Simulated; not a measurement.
# Pt3Tb3Ga9, a composed functional: a self-consistent calculation at fixed positions

Program: an electronic-structure code (development build), plane waves with its own PAW datasets. The cell is a known structure type with other elements put in, then strained and with its atoms displaced. It was generated, and needn't be a real material.

## Input

Lengths are in Å, energies in eV and positions fractional. Keys for the starting density, mixing and convergence are left out.

```yaml
crystal:
  lattice:
    - [6.327918, -0.037759, 0.06594]
    - [-0.037759, 6.2713, 0.004796]
    - [0.06594, 0.004796, 6.417146]
  atoms:
    - { symbol: Pt, position: [0.003644, 0.481687, 0.522656] }
    - { symbol: Pt, position: [0.505841, 0.019556, 0.504933] }
    - { symbol: Pt, position: [0.525762, 0.507243, 0.966935] }
    - { symbol: Tb, position: [0.511169, 0.972633, 0.043447] }
    - { symbol: Tb, position: [0.946589, 0.507651, 0.006577] }
    - { symbol: Tb, position: [0.995238, 0.976008, 0.522747] }
    - { symbol: Ga, position: [0.989393, 0.999165, 0.013796] }
    - { symbol: Ga, position: [0.287088, 0.274761, 0.276956] }
    - { symbol: Ga, position: [0.722769, 0.267549, 0.262109] }
    - { symbol: Ga, position: [0.711547, 0.708862, 0.29755] }
    - { symbol: Ga, position: [0.286354, 0.725912, 0.314466] }
    - { symbol: Ga, position: [0.285963, 0.710087, 0.687178] }
    - { symbol: Ga, position: [0.689, 0.693492, 0.711482] }
    - { symbol: Ga, position: [0.690036, 0.294286, 0.69035] }
    - { symbol: Ga, position: [0.290633, 0.334978, 0.723981] }
kpoints:
  mp_grid: { grid: [3, 3, 3], shift: [0.0, 0.5, 0.0] }
magnetization:
  spin_polarized: false
scf:
  occupations: { method: fermi_dirac }
  lower_state_search: "off"
hamiltonian:
  pseudopotentials: { kind: paw }
  xc: { exchange: { pbe: 0.77, rpbe: 0.23 }, correlation: pbesol }
basis:
  ecutwfc: 420
```

## Result

- Free energy: -101603.1592 eV per cell, -6773.5439 eV per atom (its zero depends on the PAW datasets)
- Energy extrapolated to zero smearing: -101601.9780 eV per cell
- Valence electrons: 228
- k-points at the start of the run: 14
- Spin: not polarised

Electrons near each atom are the smooth valence density's integral over a sphere (radii in Å: Pt 1.40, Tb 1.40, Ga 1.40). The spheres may overlap, only waves up to 11 Å⁻¹ are summed, and the values aren't ionic charges.

| Atom | Electrons |
|---|---|
| Pt 1 | 17.26 |
| Pt 2 | 17.29 |
| Pt 3 | 17.40 |
| Tb 4 | 17.17 |
| Tb 5 | 17.22 |
| Tb 6 | 17.08 |
| Ga 7 | 11.89 |
| Ga 8 | 12.12 |
| Ga 9 | 12.34 |
| Ga 10 | 12.34 |
| Ga 11 | 12.33 |
| Ga 12 | 12.51 |
| Ga 13 | 12.70 |
| Ga 14 | 12.61 |
| Ga 15 | 12.45 |

Long-wave Fourier components of the smooth valence density, as its integral over the cell times exp(-iG·r), in electrons:

| h k l | d, Å | Re | Im |
|---|---|---|---|
| 0 0 1 | 6.416 | -12.7 | 1.67 |
| 1 0 0 | 6.327 | -12.7 | 9.89 |
| 0 1 0 | 6.271 | -12.0 | 3.87 |
| 1 0 1 | 4.552 | -10.2 | 9.81 |
| 0 1 1 | 4.489 | -14.3 | -14.8 |
| 0 1 -1 | 4.481 | -11.3 | 13.2 |
| 1 -1 0 | 4.481 | -12.7 | -2.44 |
| 1 0 -1 | 4.459 | -13.3 | 10.2 |
| 1 1 0 | 4.427 | -9.83 | -3.78 |
| 1 -1 1 | 3.697 | 10.9 | 4.97 |
| 1 1 1 | 3.671 | 0.82 | -0.92 |
| 1 -1 -1 | 3.651 | 12.5 | -10.8 |
| 1 1 -1 | 3.618 | 6.27 | -17.4 |
| 0 0 2 | 3.208 | 13.4 | -15.7 |

This state isn't known to be the ground state.
